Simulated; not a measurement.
# Ga9K3, PBE: a self-consistent calculation at fixed positions

Program: an electronic-structure code (development build), plane waves with its own PAW datasets. The cell is a slab in vacuum. It was generated, and needn't be a real material.

## Input

Lengths are in Å, energies in eV and positions fractional. Keys for the starting density, mixing and convergence are left out.

```yaml
crystal:
  lattice:
    - [8.413397, 0.0, 0.0]
    - [-2.279754, 5.850332, 0.0]
    - [0.0, 0.0, 15.639739]
  atoms:
    - { symbol: Ga, position: [0.38201, 0.678902, 0.173356] }
    - { symbol: Ga, position: [0.905264, 0.148106, 0.143325] }
    - { symbol: Ga, position: [0.464159, 0.710782, 0.308093] }
    - { symbol: Ga, position: [0.893004, 0.74111, 0.142477] }
    - { symbol: Ga, position: [0.625653, 0.810437, 0.081865] }
    - { symbol: Ga, position: [0.580758, 0.078649, 0.197603] }
    - { symbol: Ga, position: [0.783921, 0.903205, 0.295784] }
    - { symbol: Ga, position: [0.622821, 0.514328, 0.199776] }
    - { symbol: K, position: [0.27553, 0.148188, 0.038316] }
    - { symbol: K, position: [0.998477, 0.474111, 0.325829] }
    - { symbol: K, position: [0.23583, 0.104191, 0.286985] }
    - { symbol: Ga, position: [0.087627, 0.59492, 0.100589] }
kpoints:
  mp_grid: { grid: [3, 3, 1], shift: [0.0, 0.0, 0.0] }
magnetization:
  spin_polarized: false
scf:
  occupations: { method: fermi_dirac, width: 0.1441 }
  lower_state_search: "off"
hamiltonian:
  pseudopotentials: { kind: paw }
  xc: pbe
basis:
  ecutwfc: 420
```

## Result

- Free energy: -38658.8007 eV per cell, -3221.5667 eV per atom (its zero depends on the PAW datasets)
- Energy extrapolated to zero smearing: -38658.6350 eV per cell
- Valence electrons: 144
- k-points at the start of the run: 5
- Spin: not polarised

Electrons near each atom are the smooth valence density's integral over a sphere (radii in Å: Ga 1.40, K 1.40). The spheres may overlap, only waves up to 11 Å⁻¹ are summed, and the values aren't ionic charges.

| Atom | Electrons |
|---|---|
| Ga 1 | 12.39 |
| Ga 2 | 11.96 |
| Ga 3 | 12.15 |
| Ga 4 | 12.30 |
| Ga 5 | 12.08 |
| Ga 6 | 12.09 |
| Ga 7 | 11.91 |
| Ga 8 | 12.15 |
| K 9 | 7.81 |
| K 10 | 7.81 |
| K 11 | 7.86 |
| Ga 12 | 12.02 |

Long-wave Fourier components of the smooth valence density, as its integral over the cell times exp(-iG·r), in electrons:

| h k l | d, Å | Re | Im |
|---|---|---|---|
| 0 0 1 | 15.640 | 45.8 | -112 |
| 1 0 0 | 7.839 | -8.80 | 16.4 |
| 0 0 2 | 7.820 | -46.0 | -49.5 |
| 1 0 1 | 7.008 | 18.8 | 14.1 |
| 1 0 -1 | 7.008 | -15.7 | -6.27 |
| 0 1 0 | 5.850 | 4.22 | 32.2 |
| 1 -1 0 | 5.807 | 5.78 | 26.4 |
| 1 0 2 | 5.536 | 26.1 | -16.4 |
| 1 0 -2 | 5.536 | 3.01 | -12.4 |
| 0 1 1 | 5.479 | 27.4 | 6.99 |
| 0 1 -1 | 5.479 | -24.1 | 11.7 |
| 1 -1 1 | 5.444 | 23.4 | -1.36 |
| 1 -1 -1 | 5.444 | -21.2 | 5.86 |
| 0 0 3 | 5.213 | -18.0 | -3.30 |

This state isn't known to be the ground state.
